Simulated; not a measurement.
# Ho4Ga2Ge4, a composed functional: a self-consistent calculation at fixed positions

Program: an electronic-structure code (development build), plane waves with its own PAW datasets. The cell is a known structure type with other elements put in, then strained and with its atoms displaced. It was generated, and needn't be a real material.

## Input

Lengths are in Å, energies in eV and positions fractional. Keys for the starting density, mixing and convergence are left out.

```yaml
crystal:
  lattice:
    - [6.973244, 0.031346, 0.008888]
    - [0.031346, 6.95683, -0.002242]
    - [0.005079, -0.001281, 3.91176]
  atoms:
    - { symbol: Ho, position: [0.182165, 0.687621, 0.500052] }
    - { symbol: Ho, position: [0.322416, 0.176247, 0.499454] }
    - { symbol: Ho, position: [0.819358, 0.325467, 0.49487] }
    - { symbol: Ho, position: [0.67582, 0.823221, 0.504879] }
    - { symbol: Ga, position: [0.996785, 0.999212, 0.004111] }
    - { symbol: Ga, position: [0.508668, 0.502468, 0.000601] }
    - { symbol: Ge, position: [0.380532, 0.875886, 0.984928] }
    - { symbol: Ge, position: [0.120058, 0.388681, 0.991211] }
    - { symbol: Ge, position: [0.626822, 0.116191, 0.995946] }
    - { symbol: Ge, position: [0.870994, 0.617752, 0.004883] }
kpoints:
  mp_grid: { grid: [3, 3, 5], shift: [0.5, 0.0, 0.0] }
magnetization:
  spin_polarized: false
scf:
  occupations: { method: fermi_dirac, width: 0.0365 }
  lower_state_search: "off"
hamiltonian:
  pseudopotentials: { kind: paw }
  xc: { exchange: { slater: 0.65, rpbe: 0.35 }, correlation: pbesol }
basis:
  ecutwfc: 420
```

## Result

- Free energy: -68921.0222 eV per cell, -6892.1022 eV per atom (its zero depends on the PAW datasets)
- Energy extrapolated to zero smearing: -68920.7171 eV per cell
- Valence electrons: 166
- k-points at the start of the run: 23
- Spin: not polarised

Electrons near each atom are the smooth valence density's integral over a sphere (radii in Å: Ho 1.40, Ga 1.40, Ge 1.40). The spheres may overlap, only waves up to 11 Å⁻¹ are summed, and the values aren't ionic charges.

| Atom | Electrons |
|---|---|
| Ho 1 | 19.14 |
| Ho 2 | 19.08 |
| Ho 3 | 19.14 |
| Ho 4 | 19.16 |
| Ga 5 | 11.97 |
| Ga 6 | 12.00 |
| Ge 7 | 13.31 |
| Ge 8 | 13.23 |
| Ge 9 | 13.28 |
| Ge 10 | 13.30 |

Long-wave Fourier components of the smooth valence density, as its integral over the cell times exp(-iG·r), in electrons:

| h k l | d, Å | Re | Im |
|---|---|---|---|
| 1 0 0 | 6.973 | -1.16 | 1.68 |
| 0 1 0 | 6.957 | 0.38 | 1.80 |
| 1 1 0 | 4.947 | -15.0 | -1.99 |
| 1 -1 0 | 4.903 | -17.1 | -0.36 |
| 0 0 1 | 3.912 | 1.13 | 1.23 |
| 2 0 0 | 3.486 | -17.3 | -0.71 |
| 0 2 0 | 3.478 | -13.6 | 1.30 |
| 1 0 1 | 3.415 | 1.81 | 0.35 |
| 0 1 -1 | 3.411 | -0.48 | -0.55 |
| 0 1 1 | 3.409 | -2.11 | 1.21 |
| 1 0 -1 | 3.408 | -0.41 | 2.96 |
| 2 1 0 | 3.128 | 12.7 | 0.17 |
| 1 2 0 | 3.124 | -10.3 | 3.45 |
| 2 -1 0 | 3.106 | -11.9 | 0.58 |

This state isn't known to be the ground state.
